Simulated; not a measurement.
# GaNb4S8, PBE: a self-consistent calculation at fixed positions

Program: an electronic-structure code (development build), plane waves with its own PAW datasets. The cell matches entry 4100183 of the Crystallography Open Database, at 1.012 times its volume per atom.

## Input

Lengths are in Å, energies in eV and positions fractional. Keys for the starting density, mixing and convergence are left out.

```yaml
crystal:
  lattice:
    - [0.0, 5.01171513, 5.01171513]
    - [5.01171513, 0.0, 5.01171513]
    - [5.01171513, 5.01171513, 0.0]
  atoms:
    - { symbol: Ga, position: [0.0, 0.0, 0.0] }
    - { symbol: Nb, position: [0.60535, 0.60535, 0.60535] }
    - { symbol: Nb, position: [0.18395, 0.60535, 0.60535] }
    - { symbol: Nb, position: [0.60535, 0.60535, 0.18395] }
    - { symbol: Nb, position: [0.60535, 0.18395, 0.60535] }
    - { symbol: S, position: [0.36717, 0.36717, 0.36717] }
    - { symbol: S, position: [0.89849, 0.36717, 0.36717] }
    - { symbol: S, position: [0.36717, 0.36717, 0.89849] }
    - { symbol: S, position: [0.36717, 0.89849, 0.36717] }
    - { symbol: S, position: [0.86705, 0.86705, 0.86705] }
    - { symbol: S, position: [0.39885, 0.86705, 0.86705] }
    - { symbol: S, position: [0.86705, 0.86705, 0.39885] }
    - { symbol: S, position: [0.86705, 0.39885, 0.86705] }
kpoints:
  mp_grid: { grid: [3, 3, 3], shift: [0.0, 0.0, 0.0] }
magnetization:
  spin_polarized: true
scf:
  occupations: { method: gaussian, width: 0.2034 }
hamiltonian:
  pseudopotentials: { kind: paw }
  xc: pbe
basis:
  ecutwfc: 420
```

## Result

- Free energy: -29222.1469 eV per cell, -2247.8575 eV per atom (its zero depends on the PAW datasets)
- Energy extrapolated to zero smearing: -29222.0897 eV per cell
- Valence electrons: 113
- k-points at the start of the run: 4
- Spin: collinear, with every site's spin moment under 0.01 μB

Electrons near each atom are the smooth valence density's integral over a sphere (radii in Å: Ga 1.40, Nb 1.40, S 1.32). The spheres may overlap, only waves up to 11 Å⁻¹ are summed, and the values aren't ionic charges.

| Atom | Electrons |
|---|---|
| Ga 1 | 12.23 |
| Nb 2 | 11.47 |
| Nb 3 | 11.47 |
| Nb 4 | 11.47 |
| Nb 5 | 11.47 |
| S 6 | 5.50 |
| S 7 | 5.50 |
| S 8 | 5.50 |
| S 9 | 5.50 |
| S 10 | 5.43 |
| S 11 | 5.43 |
| S 12 | 5.43 |
| S 13 | 5.43 |

Long-wave Fourier components of the smooth valence density, as its integral over the cell times exp(-iG·r), in electrons:

| h k l | d, Å | Re | Im |
|---|---|---|---|
| 0 0 1 | 5.787 | -9.49 | 9.79 |
| 0 1 0 | 5.787 | -9.49 | 9.79 |
| 1 0 0 | 5.787 | -9.49 | 9.79 |
| 1 1 1 | 5.787 | -9.49 | -9.79 |
| 0 1 1 | 5.012 | 17.4 | 0.00 |
| 1 0 1 | 5.012 | 17.4 | 0.00 |
| 1 1 0 | 5.012 | 17.4 | 0.00 |
| 1 2 1 | 3.544 | 11.9 | 0.00 |
| 2 1 1 | 3.544 | 11.9 | 0.00 |
| 0 1 -1 | 3.544 | 11.9 | 0.00 |
| 1 0 -1 | 3.544 | 11.9 | 0.00 |
| 1 1 2 | 3.544 | 11.9 | 0.00 |
| 1 -1 0 | 3.544 | 11.9 | 0.00 |
| 0 1 2 | 3.022 | 15.8 | 9.41 |

This state isn't known to be the ground state.
